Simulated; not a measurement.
# Ca2Y2O4, r2SCAN: a self-consistent calculation at fixed positions

Program: an electronic-structure code (development build), plane waves with its own PAW datasets. The cell is a known structure type with other elements put in, then strained and with its atoms displaced. It was generated, and needn't be a real material.

## Input

Lengths are in Å, energies in eV and positions fractional. Keys for the starting density, mixing and convergence are left out.

```yaml
crystal:
  lattice:
    - [1.870659, 3.17981, -0.061104]
    - [-1.809352, 3.144414, -0.00329]
    - [-0.199871, -0.12853, 12.621369]
  atoms:
    - { symbol: Ca, position: [0.362187, 0.323689, 0.267565] }
    - { symbol: Ca, position: [0.672635, 0.661456, 0.753609] }
    - { symbol: "Y", position: [0.012509, 0.013409, 0.997751] }
    - { symbol: "Y", position: [0.000743, 0.980433, 0.504162] }
    - { symbol: O, position: [0.340779, 0.318934, 0.084387] }
    - { symbol: O, position: [0.691611, 0.672743, 0.578791] }
    - { symbol: O, position: [0.321752, 0.328142, 0.413032] }
    - { symbol: O, position: [0.669682, 0.717603, 0.924177] }
kpoints:
  mp_grid: { grid: [6, 6, 2], shift: [0.0, 0.0, 0.5] }
magnetization:
  spin_polarized: false
scf:
  occupations: { method: fermi_dirac, width: 0.0195 }
  lower_state_search: "off"
hamiltonian:
  pseudopotentials: { kind: paw }
  xc: r2scan
basis:
  ecutwfc: 500
```

## Result

- Free energy: -13649.6525 eV per cell, -1706.2066 eV per atom (its zero depends on the PAW datasets)
- Energy extrapolated to zero smearing: -13649.6502 eV per cell
- Valence electrons: 66
- k-points at the start of the run: 36
- Spin: not polarised

Electrons near each atom are the smooth valence density's integral over a sphere (radii in Å: Ca 1.40, Y 1.40, O 0.95). The spheres may overlap, only waves up to 11 Å⁻¹ are summed, and the values aren't ionic charges.

| Atom | Electrons |
|---|---|
| Ca 1 | 9.04 |
| Ca 2 | 8.65 |
| Y 3 | 8.89 |
| Y 4 | 8.87 |
| O 5 | 5.68 |
| O 6 | 5.74 |
| O 7 | 5.80 |
| O 8 | 5.74 |

Long-wave Fourier components of the smooth valence density, as its integral over the cell times exp(-iG·r), in electrons:

| h k l | d, Å | Re | Im |
|---|---|---|---|
| 0 0 1 | 12.615 | -0.69 | -0.09 |
| 0 0 2 | 6.307 | 13.1 | 1.95 |
| 0 0 3 | 4.205 | 2.42 | 0.36 |
| 1 0 0 | 3.206 | -4.19 | 0.53 |
| 1 1 0 | 3.161 | -6.53 | 1.32 |
| 0 0 4 | 3.154 | 13.5 | -3.34 |
| 0 1 0 | 3.154 | -2.18 | 0.27 |
| 1 0 -1 | 3.135 | 17.2 | -1.62 |
| 1 1 -1 | 3.081 | -17.5 | -0.82 |
| 1 0 1 | 3.080 | -18.3 | 1.99 |
| 0 1 1 | 3.072 | -17.0 | 0.30 |
| 1 1 1 | 3.052 | 17.1 | -2.44 |
| 0 1 -1 | 3.047 | 19.9 | -0.57 |
| 1 0 -2 | 2.902 | 10.6 | 0.78 |

This state isn't known to be the ground state.
